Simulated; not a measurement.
# Tm2O8Cr2, PBE: a self-consistent calculation at fixed positions

Program: an electronic-structure code (development build), plane waves with its own PAW datasets. The cell is strained, with displaced atoms. It was generated, and needn't be a real material.

## Input

Lengths are in Å, energies in eV and positions fractional. Keys for the starting density, mixing and convergence are left out.

```yaml
crystal:
  lattice:
    - [-3.500947, 3.477233, 3.091289]
    - [3.487477, -3.431928, 3.02442]
    - [3.563842, 3.494822, -3.039746]
  atoms:
    - { symbol: Tm, position: [0.899399, 0.113695, 0.72351] }
    - { symbol: Tm, position: [0.097094, 0.87034, 0.217345] }
    - { symbol: O, position: [0.602066, 0.200755, 0.407491] }
    - { symbol: O, position: [0.184469, 0.249882, 0.573886] }
    - { symbol: O, position: [0.252673, 0.204711, 0.054733] }
    - { symbol: O, position: [0.209693, 0.582564, 0.928025] }
    - { symbol: O, position: [0.334838, 0.783103, 0.507989] }
    - { symbol: O, position: [0.799715, 0.313623, 0.017828] }
    - { symbol: O, position: [0.723119, 0.792038, 0.936739] }
    - { symbol: O, position: [0.762269, 0.717117, 0.394377] }
    - { symbol: Cr, position: [0.6125, 0.367279, 0.236153] }
    - { symbol: Cr, position: [0.394485, 0.644516, 0.777584] }
kpoints:
  mp_grid: { grid: [4, 4, 4], shift: [0.5, 0.5, 0.5] }
magnetization:
  spin_polarized: false
scf:
  occupations: { method: fermi_dirac }
  lower_state_search: "off"
hamiltonian:
  pseudopotentials: { kind: paw }
  xc: pbe
basis:
  ecutwfc: 420
```

## Result

- Free energy: -37123.2949 eV per cell, -3093.6079 eV per atom (its zero depends on the PAW datasets)
- Energy extrapolated to zero smearing: -37122.8948 eV per cell
- Valence electrons: 122
- k-points at the start of the run: 32
- Spin: not polarised

Electrons near each atom are the smooth valence density's integral over a sphere (radii in Å: Tm 1.40, O 0.95, Cr 1.40). The spheres may overlap, only waves up to 11 Å⁻¹ are summed, and the values aren't ionic charges.

| Atom | Electrons |
|---|---|
| Tm 1 | 21.32 |
| Tm 2 | 21.10 |
| O 3 | 5.85 |
| O 4 | 5.71 |
| O 5 | 5.78 |
| O 6 | 5.88 |
| O 7 | 5.58 |
| O 8 | 5.58 |
| O 9 | 5.94 |
| O 10 | 5.79 |
| Cr 11 | 16.42 |
| Cr 12 | 16.39 |

Long-wave Fourier components of the smooth valence density, as its integral over the cell times exp(-iG·r), in electrons:

| h k l | d, Å | Re | Im |
|---|---|---|---|
| 0 0 1 | 5.002 | 4.98 | -1.59 |
| 1 -1 0 | 4.913 | 8.97 | 3.10 |
| 1 0 0 | 4.631 | 10.9 | -0.54 |
| 1 0 -1 | 4.630 | 5.41 | -4.72 |
| 0 1 0 | 4.609 | 10.6 | -0.43 |
| 0 1 -1 | 4.563 | -12.5 | 2.38 |
| 1 -1 -1 | 3.525 | 59.8 | -3.29 |
| 1 -1 1 | 3.485 | -58.1 | -0.74 |
| 1 1 -1 | 3.058 | -6.16 | 2.22 |
| 0 1 1 | 2.817 | -0.32 | 2.34 |
| 1 0 1 | 2.811 | 2.37 | 0.32 |
| 1 0 -2 | 2.811 | -1.49 | 10.2 |
| 2 -1 -1 | 2.794 | 2.31 | -9.88 |
| 0 1 -2 | 2.785 | 3.29 | 8.41 |

This state isn't known to be the ground state.
